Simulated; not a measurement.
# Mg3NF3ZrBaO3, r2SCAN: a self-consistent calculation at fixed positions

Program: an electronic-structure code (development build), plane waves with its own PAW datasets. The cell is a stack of two films. It was generated, and needn't be a real material.

## Input

Lengths are in Å, energies in eV and positions fractional. Keys for the starting density, mixing and convergence are left out.

```yaml
crystal:
  lattice:
    - [4.340042, -0.013963, -0.01402]
    - [0.013963, -4.28102, -0.00873]
    - [-0.029043, 0.018085, 8.924603]
  atoms:
    - { symbol: Mg, position: [0.029979, 0.801661, 0.115376] }
    - { symbol: Mg, position: [0.53913, 0.300216, 0.121931] }
    - { symbol: Mg, position: [0.015382, 0.302488, 0.352935] }
    - { symbol: "N", position: [0.030047, 0.29815, 0.118993] }
    - { symbol: F, position: [0.513526, 0.30241, 0.378607] }
    - { symbol: F, position: [0.018162, 0.800955, 0.357938] }
    - { symbol: F, position: [0.517357, 0.796964, 0.130932] }
    - { symbol: Zr, position: [0.248059, 0.014944, 0.846978] }
    - { symbol: Ba, position: [0.754338, 0.518134, 0.621185] }
    - { symbol: O, position: [0.23478, 0.524756, 0.850871] }
    - { symbol: O, position: [0.744755, 0.989282, 0.847563] }
    - { symbol: O, position: [0.242654, 0.020678, 0.614848] }
kpoints:
  mp_grid: { grid: [4, 4, 2], shift: [0.0, 0.0, 0.0] }
magnetization:
  spin_polarized: false
scf:
  occupations: { method: methfessel_paxton, width: 0.0206 }
  lower_state_search: "off"
hamiltonian:
  pseudopotentials: { kind: paw }
  xc: r2scan
basis:
  ecutwfc: 500
```

## Result

- Free energy: -20473.9034 eV per cell, -1706.1586 eV per atom (its zero depends on the PAW datasets)
- Energy extrapolated to zero smearing: -20473.9034 eV per cell
- Valence electrons: 96
- k-points at the start of the run: 20
- Spin: not polarised

Electrons near each atom are the smooth valence density's integral over a sphere (radii in Å: Mg 1.40, N 1.02, F 0.96, Zr 1.40, Ba 1.40, O 0.95). The spheres may overlap, only waves up to 11 Å⁻¹ are summed, and the values aren't ionic charges.

| Atom | Electrons |
|---|---|
| Mg 1 | 9.32 |
| Mg 2 | 9.20 |
| Mg 3 | 9.21 |
| N 4 | 4.90 |
| F 5 | 6.75 |
| F 6 | 6.75 |
| F 7 | 6.77 |
| Zr 8 | 10.16 |
| Ba 9 | 7.35 |
| O 10 | 5.70 |
| O 11 | 5.69 |
| O 12 | 5.61 |

Long-wave Fourier components of the smooth valence density, as its integral over the cell times exp(-iG·r), in electrons:

| h k l | d, Å | Re | Im |
|---|---|---|---|
| 0 0 1 | 8.924 | 9.61 | -10.4 |
| 0 0 2 | 4.462 | -7.62 | 0.07 |
| 1 0 0 | 4.340 | 7.15 | -8.46 |
| 0 1 0 | 4.281 | 5.73 | -5.46 |
| 1 0 -1 | 3.913 | -10.2 | 1.07 |
| 1 0 1 | 3.893 | 0.74 | -7.72 |
| 0 1 -1 | 3.866 | 10.3 | -1.16 |
| 0 1 1 | 3.854 | 1.44 | 14.0 |
| 1 0 -2 | 3.121 | -8.09 | -6.80 |
| 1 0 2 | 3.101 | 3.50 | 10.2 |
| 0 1 -2 | 3.095 | -9.27 | -1.46 |
| 0 1 2 | 3.083 | 5.85 | 1.91 |
| 1 1 0 | 3.058 | 3.47 | 2.68 |
| 1 -1 0 | 3.038 | 1.59 | -13.8 |

This state isn't known to be the ground state.
